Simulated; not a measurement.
# B2Co3Y, PBE: a self-consistent calculation at fixed positions

Program: an electronic-structure code (development build), plane waves with its own PAW datasets. The cell matches entry 1510627 of the Crystallography Open Database, at 0.976 times its volume per atom.

## Input

Lengths are in Å, energies in eV and positions fractional. Keys for the starting density, mixing and convergence are left out.

```yaml
crystal:
  lattice:
    - [2.490574, 4.313797, 0.0]
    - [-2.490574, 4.313797, 0.0]
    - [0.0, 0.0, 3.00099]
  atoms:
    - { symbol: B, position: [0.3333, 0.3334, 0.0] }
    - { symbol: B, position: [0.6666, 0.6667, 0.0] }
    - { symbol: Co, position: [0.5, 0.5, 0.5] }
    - { symbol: Co, position: [0.5, 0.0, 0.5] }
    - { symbol: Co, position: [0.0, 0.5, 0.5] }
    - { symbol: "Y", position: [0.0, 0.0, 0.0] }
kpoints:
  mp_grid: { grid: [4, 4, 6], shift: [0.0, 0.0, 0.5] }
magnetization:
  spin_polarized: false
scf:
  occupations: { method: fermi_dirac }
  lower_state_search: "off"
hamiltonian:
  pseudopotentials: { kind: paw }
  xc: pbe
basis:
  ecutwfc: 420
```

## Result

- Free energy: -19541.9496 eV per cell, -3256.9916 eV per atom (its zero depends on the PAW datasets)
- Energy extrapolated to zero smearing: -19541.8891 eV per cell
- Valence electrons: 68
- k-points at the start of the run: 21
- Spin: not polarised

Electrons near each atom are the smooth valence density's integral over a sphere (radii in Å: B 1.15, Co 1.39, Y 1.40). The spheres may overlap, only waves up to 11 Å⁻¹ are summed, and the values aren't ionic charges.

| Atom | Electrons |
|---|---|
| B 1 | 3.07 |
| B 2 | 3.07 |
| Co 3 | 17.45 |
| Co 4 | 17.45 |
| Co 5 | 17.45 |
| Y 6 | 9.04 |

Long-wave Fourier components of the smooth valence density, as its integral over the cell times exp(-iG·r), in electrons:

| h k l | d, Å | Re | Im |
|---|---|---|---|
| 0 1 0 | 4.314 | -9.21 | 0.00 |
| 1 0 0 | 4.314 | -9.21 | 0.00 |
| 1 1 0 | 4.314 | -9.21 | 0.00 |
| 0 0 1 | 3.001 | -29.8 | 0.00 |
| 1 -1 0 | 2.491 | -5.37 | 0.00 |
| 1 2 0 | 2.491 | -5.37 | 0.00 |
| 2 1 0 | 2.491 | -5.37 | 0.00 |
| 0 1 1 | 2.463 | 14.3 | 0.00 |
| 0 1 -1 | 2.463 | 14.3 | 0.00 |
| 1 0 1 | 2.463 | 14.3 | 0.00 |
| 1 0 -1 | 2.463 | 14.3 | 0.00 |
| 1 1 1 | 2.463 | 14.3 | 0.00 |
| 1 1 -1 | 2.463 | 14.3 | 0.00 |
| 0 2 0 | 2.157 | 33.0 | 0.00 |

This state isn't known to be the ground state.
